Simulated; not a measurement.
# Pb2BiCl2O4, PBEsol: a self-consistent calculation at fixed positions

Program: an electronic-structure code (development build), plane waves with its own PAW datasets. The cell is a crystal's, with a point defect. It was generated, and needn't be a real material.

## Input

Lengths are in Å, energies in eV and positions fractional. Keys for the starting density, mixing and convergence are left out.

```yaml
crystal:
  lattice:
    - [-5.656455, 0.029924, 0.046214]
    - [0.029647, -5.678162, -0.14451]
    - [2.777205, 0.146073, 6.325817]
  atoms:
    - { symbol: Pb, position: [0.354959, 0.694699, 0.752803] }
    - { symbol: Pb, position: [0.637821, 0.230476, 0.24396] }
    - { symbol: Bi, position: [0.87776, 0.297146, 0.806291] }
    - { symbol: Cl, position: [0.738508, 0.77567, 0.526108] }
    - { symbol: Cl, position: [0.207196, 0.271552, 0.48] }
    - { symbol: O, position: [0.740284, 0.033404, 0.019905] }
    - { symbol: O, position: [0.209776, 0.488105, 0.979738] }
    - { symbol: O, position: [0.281795, 0.971568, 0.039616] }
    - { symbol: O, position: [0.770971, 0.484457, 0.986338] }
kpoints:
  mp_grid: { grid: [4, 3, 3], shift: [0.0, 0.0, 0.0] }
magnetization:
  spin_polarized: false
scf:
  occupations: { method: fermi_dirac }
  lower_state_search: "off"
hamiltonian:
  pseudopotentials: { kind: paw }
  xc: pbesol
basis:
  ecutwfc: 420
```

## Result

- Free energy: -40109.9967 eV per cell, -4456.6663 eV per atom (its zero depends on the PAW datasets)
- Energy extrapolated to zero smearing: -40109.8178 eV per cell
- Valence electrons: 81
- k-points at the start of the run: 19
- Spin: not polarised

Electrons near each atom are the smooth valence density's integral over a sphere (radii in Å: Pb 1.40, Bi 1.40, Cl 1.28, O 0.95). The spheres may overlap, only waves up to 11 Å⁻¹ are summed, and the values aren't ionic charges.

| Atom | Electrons |
|---|---|
| Pb 1 | 11.74 |
| Pb 2 | 11.84 |
| Bi 3 | 13.07 |
| Cl 4 | 6.10 |
| Cl 5 | 6.12 |
| O 6 | 5.40 |
| O 7 | 5.49 |
| O 8 | 5.27 |
| O 9 | 5.60 |

Long-wave Fourier components of the smooth valence density, as its integral over the cell times exp(-iG·r), in electrons:

| h k l | d, Å | Re | Im |
|---|---|---|---|
| 0 0 1 | 6.342 | 15.5 | 11.0 |
| 0 1 0 | 5.673 | -5.98 | -13.1 |
| 1 0 0 | 5.196 | -3.54 | 8.11 |
| 1 0 -1 | 5.135 | -5.05 | -5.26 |
| 0 1 -1 | 4.339 | 9.29 | 5.54 |
| 0 1 1 | 4.125 | -12.0 | -14.4 |
| 1 -1 0 | 3.890 | -17.6 | 10.6 |
| 1 1 -1 | 3.829 | -6.87 | -8.85 |
| 1 -1 -1 | 3.785 | 0.86 | 3.49 |
| 1 1 0 | 3.776 | 8.87 | -5.06 |
| 1 0 1 | 3.412 | 7.35 | 8.95 |
| 1 0 -2 | 3.361 | 8.64 | -8.95 |
| 0 0 2 | 3.171 | 2.57 | 3.33 |
| 1 -1 1 | 2.986 | -28.1 | -4.35 |

This state isn't known to be the ground state.
